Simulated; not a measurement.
# MnCo3F, r2SCAN: a self-consistent calculation at fixed positions

Program: an electronic-structure code (development build), plane waves with its own PAW datasets. The cell is a known structure type with other elements put in, at an estimated volume. It was generated, and needn't be a real material.

## Input

Lengths are in Å, energies in eV and positions fractional. Keys for the starting density, mixing and convergence are left out.

```yaml
crystal:
  lattice:
    - [3.68871418, 0.0, 0.0]
    - [0.0, 3.68871418, 0.0]
    - [0.0, 0.0, 3.68871418]
  atoms:
    - { symbol: Mn, position: [0.0, 0.0, 0.0] }
    - { symbol: Co, position: [0.0, 0.5, 0.5] }
    - { symbol: Co, position: [0.5, 0.0, 0.5] }
    - { symbol: Co, position: [0.5, 0.5, 0.0] }
    - { symbol: F, position: [0.5, 0.5, 0.5] }
kpoints:
  mp_grid: { grid: [5, 5, 5], shift: [0.0, 0.0, 0.0] }
magnetization:
  spin_polarized: false
scf:
  occupations: { method: fermi_dirac }
  lower_state_search: "off"
hamiltonian:
  pseudopotentials: { kind: paw }
  xc: r2scan
basis:
  ecutwfc: 500
```

## Result

- Free energy: -20099.8748 eV per cell, -4019.9750 eV per atom (its zero depends on the PAW datasets)
- Energy extrapolated to zero smearing: -20099.7099 eV per cell
- Valence electrons: 73
- k-points at the start of the run: 10
- Spin: not polarised

Electrons near each atom are the smooth valence density's integral over a sphere (radii in Å: Mn 1.40, Co 1.39, F 0.96). The spheres may overlap, only waves up to 11 Å⁻¹ are summed, and the values aren't ionic charges.

| Atom | Electrons |
|---|---|
| Mn 1 | 14.60 |
| Co 2 | 17.51 |
| Co 3 | 17.51 |
| Co 4 | 17.51 |
| F 5 | 7.07 |

Long-wave Fourier components of the smooth valence density, as its integral over the cell times exp(-iG·r), in electrons:

| h k l | d, Å | Re | Im |
|---|---|---|---|
| 0 0 1 | 3.689 | -7.77 | 0.00 |
| 0 1 0 | 3.689 | -7.77 | 0.00 |
| 1 0 0 | 3.689 | -7.77 | 0.00 |
| 0 1 1 | 2.608 | 2.46 | 0.00 |
| 0 1 -1 | 2.608 | 2.46 | 0.00 |
| 1 0 1 | 2.608 | 2.46 | 0.00 |
| 1 0 -1 | 2.608 | 2.46 | 0.00 |
| 1 1 0 | 2.608 | 2.46 | 0.00 |
| 1 -1 0 | 2.608 | 2.46 | 0.00 |
| 1 1 1 | 2.130 | 34.1 | 0.00 |
| 1 1 -1 | 2.130 | 34.1 | 0.00 |
| 1 -1 1 | 2.130 | 34.1 | 0.00 |
| 1 -1 -1 | 2.130 | 34.1 | 0.00 |
| 0 0 2 | 1.844 | 37.2 | 0.00 |

This state isn't known to be the ground state.
